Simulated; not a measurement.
# O8Cu4H4, PBE: a self-consistent calculation at fixed positions

Program: an electronic-structure code (development build), plane waves with its own PAW datasets. The cell is a known structure type with other elements put in, at an estimated volume. It was generated, and needn't be a real material.

## Input

Lengths are in Å, energies in eV and positions fractional. Keys for the starting density, mixing and convergence are left out.

```yaml
crystal:
  lattice:
    - [3.11618482, 0.0, -3.9154653]
    - [1.55809241, -6.32342711, 0.0]
    - [3.11618482, 0.0, 3.9154653]
  atoms:
    - { symbol: O, position: [0.396, 0.852, 0.678] }
    - { symbol: O, position: [0.896, 0.852, 0.178] }
    - { symbol: O, position: [0.072, 0.148, 0.854] }
    - { symbol: O, position: [0.572, 0.148, 0.354] }
    - { symbol: O, position: [0.015, 0.412, 0.279] }
    - { symbol: O, position: [0.515, 0.412, 0.779] }
    - { symbol: O, position: [0.471, 0.588, 0.235] }
    - { symbol: O, position: [0.971, 0.588, 0.735] }
    - { symbol: Cu, position: [0.214, 0.644, 0.464] }
    - { symbol: Cu, position: [0.714, 0.644, 0.964] }
    - { symbol: Cu, position: [0.286, 0.356, 0.036] }
    - { symbol: Cu, position: [0.786, 0.356, 0.536] }
    - { symbol: H, position: [0.0325, 0.954, 0.4905] }
    - { symbol: H, position: [0.5325, 0.954, 0.9905] }
    - { symbol: H, position: [0.2595, 0.046, 0.2175] }
    - { symbol: H, position: [0.7595, 0.046, 0.7175] }
kpoints:
  mp_grid: { grid: [4, 3, 4], shift: [0.5, 0.0, 0.5] }
magnetization:
  spin_polarized: true
scf:
  occupations: { method: fermi_dirac }
hamiltonian:
  pseudopotentials: { kind: paw }
  xc: pbe
total_charge: -1
basis:
  ecutwfc: 420
```

## Result

- Free energy: -31072.9303 eV per cell, -1942.0581 eV per atom (its zero depends on the PAW datasets)
- Energy extrapolated to zero smearing: -31072.7289 eV per cell
- Valence electrons: 129
- k-points at the start of the run: 16
- Spin: collinear, with every site's spin moment under 0.01 μB

Electrons near each atom are the smooth valence density's integral over a sphere (radii in Å: O 0.95, Cu 1.40, H 0.66). The spheres may overlap, only waves up to 11 Å⁻¹ are summed, and the values aren't ionic charges.

| Atom | Electrons |
|---|---|
| O 1 | 5.45 |
| O 2 | 5.45 |
| O 3 | 5.45 |
| O 4 | 5.45 |
| O 5 | 5.57 |
| O 6 | 5.57 |
| O 7 | 5.57 |
| O 8 | 5.57 |
| Cu 9 | 18.98 |
| Cu 10 | 18.98 |
| Cu 11 | 18.98 |
| Cu 12 | 18.98 |
| H 13 | 0.39 |
| H 14 | 0.39 |
| H 15 | 0.39 |
| H 16 | 0.39 |

Long-wave Fourier components of the smooth valence density, as its integral over the cell times exp(-iG·r), in electrons:

| h k l | d, Å | Re | Im |
|---|---|---|---|
| 0 1 0 | 6.323 | -46.0 | 0.00 |
| 1 1 -1 | 3.329 | -52.2 | -2.77 |
| 1 -1 -1 | 3.329 | 52.2 | 2.77 |
| 0 2 0 | 3.162 | -9.22 | 0.00 |
| 1 0 1 | 3.026 | -16.0 | 0.00 |
| 1 1 1 | 3.026 | -16.0 | 0.00 |
| 1 2 1 | 2.506 | 64.1 | 0.00 |
| 1 -1 1 | 2.506 | 64.1 | 0.00 |
| 1 2 -1 | 2.460 | 23.0 | -4.87 |
| 1 -2 -1 | 2.460 | -23.0 | 4.87 |
| 0 0 2 | 2.394 | 25.8 | 2.33 |
| 0 1 2 | 2.394 | -25.8 | -2.33 |
| 2 0 0 | 2.394 | -25.8 | 2.33 |
| 2 1 0 | 2.394 | 25.8 | -2.33 |

This state isn't known to be the ground state.
